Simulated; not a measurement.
# O4Re2Sr2, BLYP: a self-consistent calculation at fixed positions

Program: an electronic-structure code (development build), plane waves with its own PAW datasets. The cell is a known structure type with other elements put in, at an estimated volume. It was generated, and needn't be a real material.

## Input

Lengths are in Å, energies in eV and positions fractional. Keys for the starting density, mixing and convergence are left out.

```yaml
crystal:
  lattice:
    - [3.578524, 0.0, 0.0]
    - [1.789262, -8.174402, 0.0]
    - [0.0, 0.0, -3.891094]
  atoms:
    - { symbol: O, position: [0.942, 0.116, 0.75] }
    - { symbol: O, position: [0.058, 0.884, 0.25] }
    - { symbol: O, position: [0.181, 0.638, 0.75] }
    - { symbol: O, position: [0.819, 0.362, 0.25] }
    - { symbol: Re, position: [0.062, 0.876, 0.75] }
    - { symbol: Re, position: [0.938, 0.124, 0.25] }
    - { symbol: Sr, position: [0.32, 0.36, 0.75] }
    - { symbol: Sr, position: [0.68, 0.64, 0.25] }
kpoints:
  mp_grid: { grid: [5, 3, 5], shift: [0.0, 0.5, 0.5] }
magnetization:
  spin_polarized: false
scf:
  occupations: { method: fermi_dirac, width: 0.0333 }
  lower_state_search: "off"
hamiltonian:
  pseudopotentials: { kind: paw }
  xc: blyp
basis:
  ecutwfc: 420
```

## Result

- Free energy: -31177.1666 eV per cell, -3897.1458 eV per atom (its zero depends on the PAW datasets)
- Energy extrapolated to zero smearing: -31177.1611 eV per cell
- Valence electrons: 74
- k-points at the start of the run: 24
- Spin: not polarised

Electrons near each atom are the smooth valence density's integral over a sphere (radii in Å: O 0.95, Re 1.40, Sr 1.40). The spheres may overlap, only waves up to 11 Å⁻¹ are summed, and the values aren't ionic charges.

| Atom | Electrons |
|---|---|
| O 1 | 5.92 |
| O 2 | 5.92 |
| O 3 | 5.78 |
| O 4 | 5.78 |
| Re 5 | 14.30 |
| Re 6 | 14.30 |
| Sr 7 | 8.25 |
| Sr 8 | 8.25 |

Long-wave Fourier components of the smooth valence density, as its integral over the cell times exp(-iG·r), in electrons:

| h k l | d, Å | Re | Im |
|---|---|---|---|
| 0 1 0 | 8.174 | 9.45 | 0.00 |
| 0 2 0 | 4.087 | -2.69 | 0.00 |
| 0 1 1 | 3.513 | -6.10 | 0.00 |
| 0 1 -1 | 3.513 | 6.10 | 0.00 |
| 1 0 0 | 3.496 | 25.4 | 0.00 |
| 1 1 0 | 3.496 | 25.4 | 0.00 |
| 1 2 0 | 2.991 | 10.7 | 0.00 |
| 1 -1 0 | 2.991 | 10.7 | 0.00 |
| 0 2 1 | 2.818 | -6.95 | 0.00 |
| 0 2 -1 | 2.818 | 6.95 | 0.00 |
| 0 3 0 | 2.725 | -0.84 | 0.00 |
| 1 0 1 | 2.600 | 16.8 | 0.00 |
| 1 0 -1 | 2.600 | -16.8 | 0.00 |
| 1 1 1 | 2.600 | -16.8 | 0.00 |

This state isn't known to be the ground state.
